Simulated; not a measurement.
# IrNa2Br6, PBEsol: a self-consistent calculation at fixed positions

Program: an electronic-structure code (development build), plane waves with its own PAW datasets. The cell is a known structure type with other elements put in, then strained and with its atoms displaced. It was generated, and needn't be a real material.

## Input

Lengths are in Å, energies in eV and positions fractional. Keys for the starting density, mixing and convergence are left out.

```yaml
crystal:
  lattice:
    - [0.00587, 4.935824, 5.060955]
    - [4.986094, -0.059138, 5.125963]
    - [4.990605, 5.005344, -0.06365]
  atoms:
    - { symbol: Ir, position: [0.972951, 0.012375, 0.011879] }
    - { symbol: Na, position: [0.253343, 0.234533, 0.247584] }
    - { symbol: Na, position: [0.752543, 0.761781, 0.727542] }
    - { symbol: Br, position: [0.769248, 0.229363, 0.236366] }
    - { symbol: Br, position: [0.23585, 0.756694, 0.254254] }
    - { symbol: Br, position: [0.234039, 0.775144, 0.749336] }
    - { symbol: Br, position: [0.779187, 0.241926, 0.76845] }
    - { symbol: Br, position: [0.228508, 0.22687, 0.759724] }
    - { symbol: Br, position: [0.759183, 0.744365, 0.230688] }
kpoints:
  mp_grid: { grid: [3, 3, 3], shift: [0.0, 0.5, 0.5] }
magnetization:
  spin_polarized: false
scf:
  occupations: { method: gaussian, width: 0.0311 }
  lower_state_search: "off"
hamiltonian:
  pseudopotentials: { kind: paw }
  xc: pbesol
basis:
  ecutwfc: 420
```

## Result

- Free energy: -31175.0771 eV per cell, -3463.8975 eV per atom (its zero depends on the PAW datasets)
- Energy extrapolated to zero smearing: -31175.0726 eV per cell
- Valence electrons: 77
- k-points at the start of the run: 14
- Spin: not polarised

Electrons near each atom are the smooth valence density's integral over a sphere (radii in Å: Ir 1.40, Na 1.40, Br 1.40). The spheres may overlap, only waves up to 11 Å⁻¹ are summed, and the values aren't ionic charges.

| Atom | Electrons |
|---|---|
| Ir 1 | 16.45 |
| Na 2 | 8.06 |
| Na 3 | 8.06 |
| Br 4 | 6.35 |
| Br 5 | 6.08 |
| Br 6 | 6.11 |
| Br 7 | 6.36 |
| Br 8 | 6.14 |
| Br 9 | 6.09 |

Long-wave Fourier components of the smooth valence density, as its integral over the cell times exp(-iG·r), in electrons:

| h k l | d, Å | Re | Im |
|---|---|---|---|
| 0 0 1 | 5.867 | 15.4 | -1.13 |
| 0 1 0 | 5.860 | 18.5 | -0.95 |
| 1 1 1 | 5.770 | 17.0 | 0.19 |
| 1 0 0 | 5.761 | 18.0 | 2.28 |
| 1 1 0 | 5.124 | 8.81 | -0.62 |
| 1 0 1 | 4.999 | 8.66 | 2.63 |
| 0 1 1 | 4.985 | 8.45 | -3.25 |
| 0 1 -1 | 3.624 | 17.7 | -2.43 |
| 1 2 1 | 3.574 | 18.0 | -2.22 |
| 1 0 -1 | 3.573 | 17.5 | 1.97 |
| 1 1 2 | 3.534 | 17.7 | 3.65 |
| 2 1 1 | 3.534 | 18.1 | 2.64 |
| 1 -1 0 | 3.526 | 17.7 | 2.35 |
| 1 1 -1 | 3.097 | 10.4 | 1.37 |

This state isn't known to be the ground state.
